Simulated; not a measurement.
# Mn4O12Li4, PBE +U: a self-consistent calculation at fixed positions

Program: an electronic-structure code (development build), plane waves with its own PAW datasets. The cell is a known structure type with other elements put in, at an estimated volume. It was generated, and needn't be a real material.

## Input

Lengths are in Å, energies in eV and positions fractional. Keys for the starting density, mixing and convergence are left out.

```yaml
crystal:
  lattice:
    - [2.50857168, 4.34496663, 0.0]
    - [-2.50857168, 4.34496663, 0.0]
    - [0.0, -5.79328818, 9.00500825]
  atoms:
    - { symbol: Mn, position: [4.0e-05, 4.0e-05, 6.0e-05] }
    - { symbol: Mn, position: [4.0e-05, 4.0e-05, 0.50006] }
    - { symbol: Mn, position: [0.50004, 0.50004, 0.25006] }
    - { symbol: Mn, position: [0.50004, 0.50004, 0.75006] }
    - { symbol: O, position: [0.1119, 0.35882, 0.09585] }
    - { symbol: O, position: [0.1119, 0.35882, 0.59585] }
    - { symbol: O, position: [0.72098, 0.1119, 0.09585] }
    - { symbol: O, position: [0.72098, 0.1119, 0.59585] }
    - { symbol: O, position: [0.35882, 0.72098, 0.09585] }
    - { symbol: O, position: [0.35882, 0.72098, 0.59585] }
    - { symbol: O, position: [0.22098, 0.85882, 0.34585] }
    - { symbol: O, position: [0.22098, 0.85882, 0.84585] }
    - { symbol: O, position: [0.85882, 0.6119, 0.34585] }
    - { symbol: O, position: [0.85882, 0.6119, 0.84585] }
    - { symbol: O, position: [0.6119, 0.22098, 0.34585] }
    - { symbol: O, position: [0.6119, 0.22098, 0.84585] }
    - { symbol: Li, position: [0.2804, 0.2804, 0.4206] }
    - { symbol: Li, position: [0.2804, 0.2804, 0.9206] }
    - { symbol: Li, position: [0.7804, 0.7804, 0.1706] }
    - { symbol: Li, position: [0.7804, 0.7804, 0.6706] }
kpoints:
  mp_grid: { grid: [4, 4, 2], shift: [0.0, 0.0, 0.0] }
magnetization:
  spin_polarized: true
scf:
  occupations: { method: methfessel_paxton, width: 0.0817 }
hamiltonian:
  pseudopotentials: { kind: paw }
  xc: pbe
  hubbard:
    projectors: all-electron-ortho-atomic
    sites: [{ species: Mn, l: d, u_eff: 1.54 }]
basis:
  ecutwfc: 420
```

## Result

- Free energy: -23219.0156 eV per cell, -1160.9508 eV per atom (its zero depends on the PAW datasets)
- Energy extrapolated to zero smearing: -23219.0152 eV per cell
- Valence electrons: 144
- k-points at the start of the run: 20 (the crystal's symmetry wasn't imposed)
- Spin: collinear
- Total spin moment of the cell: about 8.0 μB

Electrons near each atom are the smooth valence density's integral over a sphere (radii in Å: Mn 1.40, O 0.95, Li 1.40). The spheres may overlap, only waves up to 11 Å⁻¹ are summed, and the values aren't ionic charges. The spin moments are the program's own, from other spheres that don't overlap.

| Atom | Electrons | Spin moment, μB |
|---|---|---|
| Mn 1 | 15.51 | 2.31 |
| Mn 2 | 15.51 | 2.31 |
| Mn 3 | 15.51 | 2.31 |
| Mn 4 | 15.51 | 2.31 |
| O 5 | 5.60 | -0.22 |
| O 6 | 5.60 | -0.22 |
| O 7 | 5.60 | -0.22 |
| O 8 | 5.60 | -0.22 |
| O 9 | 5.60 | -0.22 |
| O 10 | 5.60 | -0.22 |
| O 11 | 5.60 | -0.22 |
| O 12 | 5.60 | -0.22 |
| O 13 | 5.60 | -0.22 |
| O 14 | 5.60 | -0.22 |
| O 15 | 5.60 | -0.22 |
| O 16 | 5.60 | -0.22 |
| Li 17 | 3.43 | 0.00 |
| Li 18 | 3.43 | 0.00 |
| Li 19 | 3.43 | 0.00 |
| Li 20 | 3.43 | 0.00 |

Long-wave Fourier components of the smooth valence density, as its integral over the cell times exp(-iG·r), in electrons:

| h k l | d, Å | Re | Im |
|---|---|---|---|
| 0 1 -2 | 3.654 | 44.9 | -6.99 |
| 1 0 -2 | 3.654 | 44.9 | -6.99 |
| 1 1 0 | 3.654 | 44.9 | 6.99 |
| 0 1 2 | 2.666 | 35.8 | -6.87 |
| 1 0 2 | 2.666 | 35.8 | -6.87 |
| 1 1 -4 | 2.666 | 35.8 | 6.87 |
| 1 -1 0 | 2.509 | 21.2 | 0.00 |
| 1 2 -2 | 2.509 | 21.2 | 0.00 |
| 2 1 -2 | 2.509 | 21.2 | 0.00 |
| 0 0 4 | 2.251 | -0.34 | -22.2 |
| 1 -1 2 | 2.191 | 30.0 | 11.5 |
| 1 -1 -2 | 2.191 | -30.0 | 11.5 |
| 1 2 0 | 2.191 | 30.0 | 11.5 |
| 2 1 0 | 2.191 | -30.0 | -11.5 |

This state isn't known to be the ground state.
